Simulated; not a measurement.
# Hf2Ge4, a composed functional: a self-consistent calculation at fixed positions

Program: an electronic-structure code (development build), plane waves with its own PAW datasets. The cell is strained, with displaced atoms. It was generated, and needn't be a real material.

## Input

Lengths are in Å, energies in eV and positions fractional. Keys for the starting density, mixing and convergence are left out.

```yaml
crystal:
  lattice:
    - [3.893811, 0.040961, 0.031588]
    - [1.866367, -7.578759, -0.205756]
    - [-0.031294, -0.111625, -3.842958]
  atoms:
    - { symbol: Hf, position: [0.093149, 0.794528, 0.7457] }
    - { symbol: Hf, position: [0.919465, 0.216327, 0.247635] }
    - { symbol: Ge, position: [0.753529, 0.494377, 0.76216] }
    - { symbol: Ge, position: [0.241709, 0.507437, 0.223427] }
    - { symbol: Ge, position: [0.459968, 0.124503, 0.801969] }
    - { symbol: Ge, position: [0.569083, 0.863679, 0.252182] }
kpoints:
  mp_grid: { grid: [5, 3, 5], shift: [0.0, 0.0, 0.5] }
magnetization:
  spin_polarized: false
scf:
  occupations: { method: fermi_dirac }
  lower_state_search: "off"
hamiltonian:
  pseudopotentials: { kind: paw }
  xc:
    exchange: { pbe: { weight: 1.0, kappa: 1.162, mu: 0.1144 } }
    correlation: lyp
basis:
  ecutwfc: 420
```

## Result

- Free energy: -48099.5203 eV per cell, -8016.5867 eV per atom (its zero depends on the PAW datasets)
- Energy extrapolated to zero smearing: -48099.4904 eV per cell
- Valence electrons: 108
- k-points at the start of the run: 38
- Spin: not polarised

Electrons near each atom are the smooth valence density's integral over a sphere (radii in Å: Hf 1.40, Ge 1.40). The spheres may overlap, only waves up to 11 Å⁻¹ are summed, and the values aren't ionic charges.

| Atom | Electrons |
|---|---|
| Hf 1 | 23.98 |
| Hf 2 | 23.97 |
| Ge 3 | 13.02 |
| Ge 4 | 13.02 |
| Ge 5 | 13.08 |
| Ge 6 | 13.10 |

Long-wave Fourier components of the smooth valence density, as its integral over the cell times exp(-iG·r), in electrons:

| h k l | d, Å | Re | Im |
|---|---|---|---|
| 0 1 0 | 7.588 | 3.43 | 0.40 |
| 0 0 1 | 3.838 | 5.81 | -0.46 |
| 0 2 0 | 3.794 | -14.7 | 2.03 |
| 1 0 0 | 3.789 | 14.3 | 0.53 |
| 1 1 0 | 3.752 | 8.79 | -1.01 |
| 0 1 1 | 3.507 | -21.5 | -1.91 |
| 0 1 -1 | 3.348 | 20.1 | -4.44 |
| 1 -1 0 | 3.116 | -19.9 | 1.03 |
| 1 2 0 | 3.055 | -24.0 | 2.04 |
| 0 2 1 | 2.780 | 3.45 | -1.03 |
| 1 0 -1 | 2.737 | -7.45 | -0.20 |
| 1 1 -1 | 2.684 | 10.0 | -0.82 |
| 1 1 1 | 2.682 | -15.0 | 4.55 |
| 1 0 1 | 2.658 | 1.80 | -2.24 |

This state isn't known to be the ground state.
